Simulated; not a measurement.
# Ti2O4, r2SCAN: a self-consistent calculation at fixed positions

Program: an electronic-structure code (development build), plane waves with its own PAW datasets. The cell is strained, with displaced atoms. It was generated, and needn't be a real material.

## Input

Lengths are in Å, energies in eV and positions fractional. Keys for the starting density, mixing and convergence are left out.

```yaml
crystal:
  lattice:
    - [-1.85641323, 1.87412199, 4.91676111]
    - [1.99140963, -1.99724622, 5.01935795]
    - [1.86594239, 2.00677538, -4.96570008]
  atoms:
    - { symbol: Ti, position: [0.00187174, 0.00515683, 0.00437016] }
    - { symbol: Ti, position: [0.73569002, 0.25978825, 0.49968569] }
    - { symbol: O, position: [0.16533296, 0.15218365, 0.96167535] }
    - { symbol: O, position: [0.9079913, 0.41826504, 0.47336246] }
    - { symbol: O, position: [0.56787709, 0.04934055, 0.4837725] }
    - { symbol: O, position: [0.81910791, 0.83736038, 0.01631362] }
kpoints:
  mp_grid: { grid: [5, 5, 7], shift: [0.5, 0.5, 0.0] }
magnetization:
  spin_polarized: false
scf:
  occupations: { method: fermi_dirac }
  lower_state_search: "off"
hamiltonian:
  pseudopotentials: { kind: paw }
  xc: r2scan
total_charge: 1
basis:
  ecutwfc: 500
```

## Result

- Free energy: -7295.9105 eV per cell, -1215.9851 eV per atom (its zero depends on the PAW datasets)
- Energy extrapolated to zero smearing: -7295.8721 eV per cell
- Valence electrons: 47
- k-points at the start of the run: 88
- Spin: not polarised

Electrons near each atom are the smooth valence density's integral over a sphere (radii in Å: Ti 1.40, O 0.95). The spheres may overlap, only waves up to 11 Å⁻¹ are summed, and the values aren't ionic charges.

| Atom | Electrons |
|---|---|
| Ti 1 | 12.02 |
| Ti 2 | 11.91 |
| O 3 | 5.73 |
| O 4 | 5.72 |
| O 5 | 5.71 |
| O 6 | 5.71 |

Long-wave Fourier components of the smooth valence density, as its integral over the cell times exp(-iG·r), in electrons:

| h k l | d, Å | Re | Im |
|---|---|---|---|
| 1 1 -1 | 4.965 | 0.10 | -0.19 |
| 0 1 -1 | 3.645 | 12.6 | 11.5 |
| 0 1 0 | 3.629 | 13.4 | -12.0 |
| 1 0 0 | 3.584 | 11.4 | 12.7 |
| 1 0 -1 | 3.562 | 11.3 | -12.2 |
| 0 0 1 | 2.743 | -0.06 | -0.79 |
| 1 -1 0 | 2.728 | 0.07 | -0.51 |
| 1 2 -2 | 2.550 | -1.82 | 1.46 |
| 1 2 -1 | 2.547 | -0.46 | -2.11 |
| 2 1 -1 | 2.488 | -1.82 | 0.97 |
| 2 2 -2 | 2.483 | 8.71 | -0.05 |
| 2 1 -2 | 2.478 | -2.04 | -1.55 |
| 0 2 -1 | 2.429 | 2.42 | -1.32 |
| 1 1 0 | 2.403 | 3.63 | -1.20 |

This state isn't known to be the ground state.
